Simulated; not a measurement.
# YC2H6, r2SCAN: a self-consistent calculation at fixed positions

Program: an electronic-structure code (development build), plane waves with its own PAW datasets. The system is an isolated atom, molecule or cluster in a periodic box.

## Input

Lengths are in Å, energies in eV and positions fractional. Keys for the starting density, mixing and convergence are left out.

```yaml
crystal:
  lattice:
    - [10.802597, 0.0, 0.0]
    - [0.0, 12.836341, 0.0]
    - [0.0, 0.0, 15.128313]
  atoms:
    - { symbol: "Y", position: [0.511708871, 0.508488254, 0.509708307] }
    - { symbol: C, position: [0.497928242, 0.594264746, 0.341997108] }
    - { symbol: H, position: [0.401805539, 0.622845261, 0.334400731] }
    - { symbol: H, position: [0.553404239, 0.661855091, 0.3420103] }
    - { symbol: H, position: [0.528322641, 0.547330064, 0.286915233] }
    - { symbol: C, position: [0.531791556, 0.418881156, 0.664820713] }
    - { symbol: H, position: [0.435884379, 0.419087746, 0.699812824] }
    - { symbol: H, position: [0.560664354, 0.338144909, 0.66795341] }
    - { symbol: H, position: [0.598194461, 0.465161885, 0.713084767] }
kpoints:
  mp_grid: { grid: [1, 1, 1], shift: [0.0, 0.0, 0.0] }
magnetization:
  spin_polarized: false
scf:
  occupations: { method: fermi_dirac, width: 0.0155 }
  lower_state_search: "off"
hamiltonian:
  pseudopotentials: { kind: paw }
  xc: r2scan
basis:
  ecutwfc: 500
```

## Result

- Free energy: -4455.6348 eV per cell, -495.0705 eV per atom (its zero depends on the PAW datasets)
- Energy extrapolated to zero smearing: -4455.6241 eV per cell
- Valence electrons: 25
- k-points at the start of the run: 1
- Spin: not polarised

Electrons near each atom are the smooth valence density's integral over a sphere (radii in Å: Y 1.40, C 1.06, H 0.66). The spheres may overlap, only waves up to 11 Å⁻¹ are summed, and the values aren't ionic charges.

| Atom | Electrons |
|---|---|
| Y 1 | 8.54 |
| C 2 | 4.36 |
| H 3 | 0.85 |
| H 4 | 0.92 |
| H 5 | 0.88 |
| C 6 | 4.19 |
| H 7 | 0.79 |
| H 8 | 0.88 |
| H 9 | 0.77 |

Long-wave Fourier components of the smooth valence density, as its integral over the cell times exp(-iG·r), in electrons:

| h k l | d, Å | Re | Im |
|---|---|---|---|
| 0 0 1 | 15.128 | -16.7 | 0.81 |
| 0 1 0 | 12.836 | -21.4 | 1.10 |
| 1 0 0 | 10.803 | -23.0 | 1.94 |
| 0 1 1 | 9.788 | 21.2 | -2.02 |
| 0 1 -1 | 9.788 | 8.28 | 0.04 |
| 1 0 1 | 8.791 | 14.2 | -1.79 |
| 1 0 -1 | 8.791 | 16.8 | -0.60 |
| 1 1 0 | 8.265 | 20.5 | -2.70 |
| 1 -1 0 | 8.265 | 19.1 | -0.61 |
| 0 0 2 | 7.564 | 1.78 | -0.61 |
| 1 1 1 | 7.253 | -18.9 | 3.21 |
| 1 1 -1 | 7.253 | -9.20 | 0.70 |
| 1 -1 1 | 7.253 | -6.41 | 0.47 |
| 1 -1 -1 | 7.253 | -20.4 | -0.25 |

This state isn't known to be the ground state.
